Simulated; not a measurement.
# Fe2Se6, r2SCAN: a self-consistent calculation at fixed positions

Program: an electronic-structure code (development build), plane waves with its own PAW datasets. The cell is a known structure type with other elements put in, then strained and with its atoms displaced. It was generated, and needn't be a real material.

## Input

Lengths are in Å, energies in eV and positions fractional. Keys for the starting density, mixing and convergence are left out.

```yaml
crystal:
  lattice:
    - [6.143154, 0.01352, -0.058047]
    - [-3.122206, 1.739281, 5.790333]
    - [3.059868, -5.325964, 4.6e-05]
  atoms:
    - { symbol: Fe, position: [0.007907, 0.013133, 0.008378] }
    - { symbol: Fe, position: [0.524659, 0.510331, 0.492096] }
    - { symbol: Se, position: [0.109863, 0.235212, 0.72877] }
    - { symbol: Se, position: [0.752967, 0.199505, 0.413612] }
    - { symbol: Se, position: [0.44534, 0.282791, 0.100144] }
    - { symbol: Se, position: [0.920615, 0.720571, 0.193644] }
    - { symbol: Se, position: [0.275128, 0.741373, 0.567865] }
    - { symbol: Se, position: [0.610943, 0.735347, 0.88192] }
kpoints:
  mp_grid: { grid: [4, 3, 4], shift: [0.0, 0.0, 0.0] }
magnetization:
  spin_polarized: false
scf:
  occupations: { method: fermi_dirac }
  lower_state_search: "off"
hamiltonian:
  pseudopotentials: { kind: paw }
  xc: r2scan
basis:
  ecutwfc: 500
```

## Result

- Free energy: -41837.6307 eV per cell, -5229.7038 eV per atom (its zero depends on the PAW datasets)
- Energy extrapolated to zero smearing: -41837.4857 eV per cell
- Valence electrons: 128
- k-points at the start of the run: 26
- Spin: not polarised

Electrons near each atom are the smooth valence density's integral over a sphere (radii in Å: Fe 1.40, Se 1.40). The spheres may overlap, only waves up to 11 Å⁻¹ are summed, and the values aren't ionic charges.

| Atom | Electrons |
|---|---|
| Fe 1 | 15.64 |
| Fe 2 | 15.74 |
| Se 3 | 14.76 |
| Se 4 | 14.76 |
| Se 5 | 14.81 |
| Se 6 | 14.78 |
| Se 7 | 14.73 |
| Se 8 | 14.79 |

Long-wave Fourier components of the smooth valence density, as its integral over the cell times exp(-iG·r), in electrons:

| h k l | d, Å | Re | Im |
|---|---|---|---|
| 0 1 0 | 5.770 | -1.86 | 0.49 |
| 0 0 1 | 5.112 | -0.10 | -0.92 |
| 1 -1 1 | 5.095 | 2.29 | -5.22 |
| 1 0 0 | 5.065 | -2.56 | 3.62 |
| 1 -1 0 | 4.585 | 31.4 | 1.29 |
| 0 1 -1 | 4.518 | 23.2 | 0.41 |
| 1 0 1 | 4.506 | 31.8 | 2.41 |
| 0 1 1 | 3.378 | 15.2 | 3.43 |
| 1 -2 1 | 3.373 | 27.9 | 5.22 |
| 1 1 0 | 3.325 | 24.3 | -0.66 |
| 1 0 -1 | 3.083 | -3.12 | 4.23 |
| 1 -1 2 | 3.071 | -19.2 | -2.30 |
| 2 -1 1 | 3.071 | -4.11 | 3.24 |
| 1 -2 0 | 2.933 | -6.63 | 9.33 |

This state isn't known to be the ground state.
